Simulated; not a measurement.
# Ag2K2F8, PBE: a self-consistent calculation at fixed positions

Program: an electronic-structure code (development build), plane waves with its own PAW datasets. The cell is disordered. It was generated, and needn't be a real material.

## Input

Lengths are in Å, energies in eV and positions fractional. Keys for the starting density, mixing and convergence are left out.

```yaml
crystal:
  lattice:
    - [5.643843, 0.706744, 0.73482]
    - [0.039946, 5.730356, 1.187029]
    - [0.125105, -0.308551, 6.258624]
  atoms:
    - { symbol: Ag, position: [0.131741, 0.888085, 0.874921] }
    - { symbol: Ag, position: [0.301284, 0.36218, 0.950001] }
    - { symbol: K, position: [0.441397, 0.883709, 0.370449] }
    - { symbol: K, position: [0.902912, 0.363131, 0.522098] }
    - { symbol: F, position: [0.961213, 0.876968, 0.539358] }
    - { symbol: F, position: [0.974323, 0.858897, 0.253114] }
    - { symbol: F, position: [0.493895, 0.363402, 0.26896] }
    - { symbol: F, position: [0.54263, 0.849229, 0.927255] }
    - { symbol: F, position: [0.727691, 0.077992, 0.922183] }
    - { symbol: F, position: [0.846718, 0.556624, 0.090299] }
    - { symbol: F, position: [0.531869, 0.097791, 0.715283] }
    - { symbol: F, position: [0.807808, 0.725499, 0.777582] }
kpoints:
  mp_grid: { grid: [3, 3, 3], shift: [0.5, 0.0, 0.5] }
magnetization:
  spin_polarized: false
scf:
  occupations: { method: fermi_dirac }
  lower_state_search: "off"
hamiltonian:
  pseudopotentials: { kind: paw }
  xc: pbe
basis:
  ecutwfc: 420
```

## Result

- Free energy: -24709.3057 eV per cell, -2059.1088 eV per atom (its zero depends on the PAW datasets)
- Energy extrapolated to zero smearing: -24709.1147 eV per cell
- Valence electrons: 112
- k-points at the start of the run: 14
- Spin: not polarised

Electrons near each atom are the smooth valence density's integral over a sphere (radii in Å: Ag 1.40, K 1.40, F 0.96). The spheres may overlap, only waves up to 11 Å⁻¹ are summed, and the values aren't ionic charges.

| Atom | Electrons |
|---|---|
| Ag 1 | 17.75 |
| Ag 2 | 17.71 |
| K 3 | 7.81 |
| K 4 | 7.80 |
| F 5 | 6.53 |
| F 6 | 6.53 |
| F 7 | 6.58 |
| F 8 | 6.55 |
| F 9 | 6.55 |
| F 10 | 6.51 |
| F 11 | 6.57 |
| F 12 | 6.52 |

Long-wave Fourier components of the smooth valence density, as its integral over the cell times exp(-iG·r), in electrons:

| h k l | d, Å | Re | Im |
|---|---|---|---|
| 0 0 1 | 6.147 | 25.4 | 16.3 |
| 0 1 0 | 5.729 | 14.8 | 9.18 |
| 1 0 0 | 5.626 | 3.74 | -2.87 |
| 0 1 1 | 4.507 | -5.14 | 13.5 |
| 1 0 1 | 4.425 | -1.97 | -9.52 |
| 1 1 0 | 4.315 | -4.06 | 18.8 |
| 0 1 -1 | 3.933 | 0.25 | -13.7 |
| 1 0 -1 | 3.921 | -7.59 | -16.2 |
| 1 1 1 | 3.908 | -9.86 | 8.21 |
| 1 -1 0 | 3.769 | 8.70 | -17.7 |
| 1 1 -1 | 3.247 | 0.14 | 15.4 |
| 1 -1 -1 | 3.225 | 12.1 | 1.87 |
| 1 -1 1 | 3.201 | 10.9 | -1.51 |
| 0 0 2 | 3.074 | 7.52 | 26.3 |

This state isn't known to be the ground state.
